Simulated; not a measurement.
# Cu3O7PrBa2, PBE: a self-consistent calculation at fixed positions

Program: an electronic-structure code (development build), plane waves with its own PAW datasets. The cell is strained, with displaced atoms. It was generated, and needn't be a real material.

## Input

Lengths are in Å, energies in eV and positions fractional. Keys for the starting density, mixing and convergence are left out.

```yaml
crystal:
  lattice:
    - [3.873756, -0.016602, -0.038623]
    - [-0.016876, 3.954231, -0.014124]
    - [-0.117049, -0.042106, 11.741847]
  atoms:
    - { symbol: Cu, position: [0.037565, 0.038969, 0.985252] }
    - { symbol: O, position: [0.99963, 0.471442, 0.009281] }
    - { symbol: O, position: [0.501448, 0.937527, 0.405271] }
    - { symbol: O, position: [0.508621, 0.004478, 0.58981] }
    - { symbol: O, position: [0.041304, 0.548394, 0.351954] }
    - { symbol: O, position: [0.990989, 0.501899, 0.607346] }
    - { symbol: Pr, position: [0.48573, 0.536542, 0.518053] }
    - { symbol: Ba, position: [0.559863, 0.53104, 0.206058] }
    - { symbol: Ba, position: [0.480438, 0.553598, 0.817835] }
    - { symbol: Cu, position: [0.922594, 0.915736, 0.355241] }
    - { symbol: Cu, position: [0.016035, 0.027916, 0.648458] }
    - { symbol: O, position: [0.006766, 0.023209, 0.163743] }
    - { symbol: O, position: [0.05914, 0.97036, 0.836259] }
kpoints:
  mp_grid: { grid: [5, 5, 2], shift: [0.5, 0.0, 0.5] }
magnetization:
  spin_polarized: false
scf:
  occupations: { method: fermi_dirac }
  lower_state_search: "off"
hamiltonian:
  pseudopotentials: { kind: paw }
  xc: pbe
basis:
  ecutwfc: 420
```

## Result

- Free energy: -42681.3646 eV per cell, -3283.1819 eV per atom (its zero depends on the PAW datasets)
- Energy extrapolated to zero smearing: -42681.2193 eV per cell
- Valence electrons: 132
- k-points at the start of the run: 25
- Spin: not polarised

Electrons near each atom are the smooth valence density's integral over a sphere (radii in Å: Cu 1.40, O 0.95, Pr 1.40, Ba 1.40). The spheres may overlap, only waves up to 11 Å⁻¹ are summed, and the values aren't ionic charges.

| Atom | Electrons |
|---|---|
| Cu 1 | 19.44 |
| O 2 | 5.59 |
| O 3 | 5.76 |
| O 4 | 5.77 |
| O 5 | 5.92 |
| O 6 | 5.74 |
| Pr 7 | 10.98 |
| Ba 8 | 7.49 |
| Ba 9 | 7.44 |
| Cu 10 | 20.48 |
| Cu 11 | 18.88 |
| O 12 | 5.52 |
| O 13 | 5.71 |

Long-wave Fourier components of the smooth valence density, as the integral over the cell of the density times exp(-iG·r), in electrons:

| h k l | d, Å | Re | Im |
|---|---|---|---|
| 0 0 1 | 11.740 | -15.7 | 1.26 |
| 0 0 2 | 5.870 | 11.0 | 2.10 |
| 0 1 0 | 3.954 | 32.5 | 8.62 |
| 0 0 3 | 3.913 | 32.5 | 9.96 |
| 1 0 0 | 3.873 | 43.0 | -0.12 |
| 0 1 -1 | 3.756 | -8.63 | -15.0 |
| 0 1 1 | 3.739 | 9.27 | -7.07 |
| 1 0 -1 | 3.700 | 3.18 | -8.10 |
| 1 0 1 | 3.656 | 22.5 | -6.01 |
| 0 1 -2 | 3.291 | 15.6 | -7.70 |
| 0 1 2 | 3.268 | -12.6 | -3.32 |
| 1 0 -2 | 3.263 | 6.34 | -5.15 |
| 1 0 2 | 3.204 | -0.94 | -4.27 |
| 0 0 4 | 2.935 | -19.7 | -2.03 |

This state isn't known to be the ground state. Spin polarisation was switched off, and a magnetic state may lie much lower.
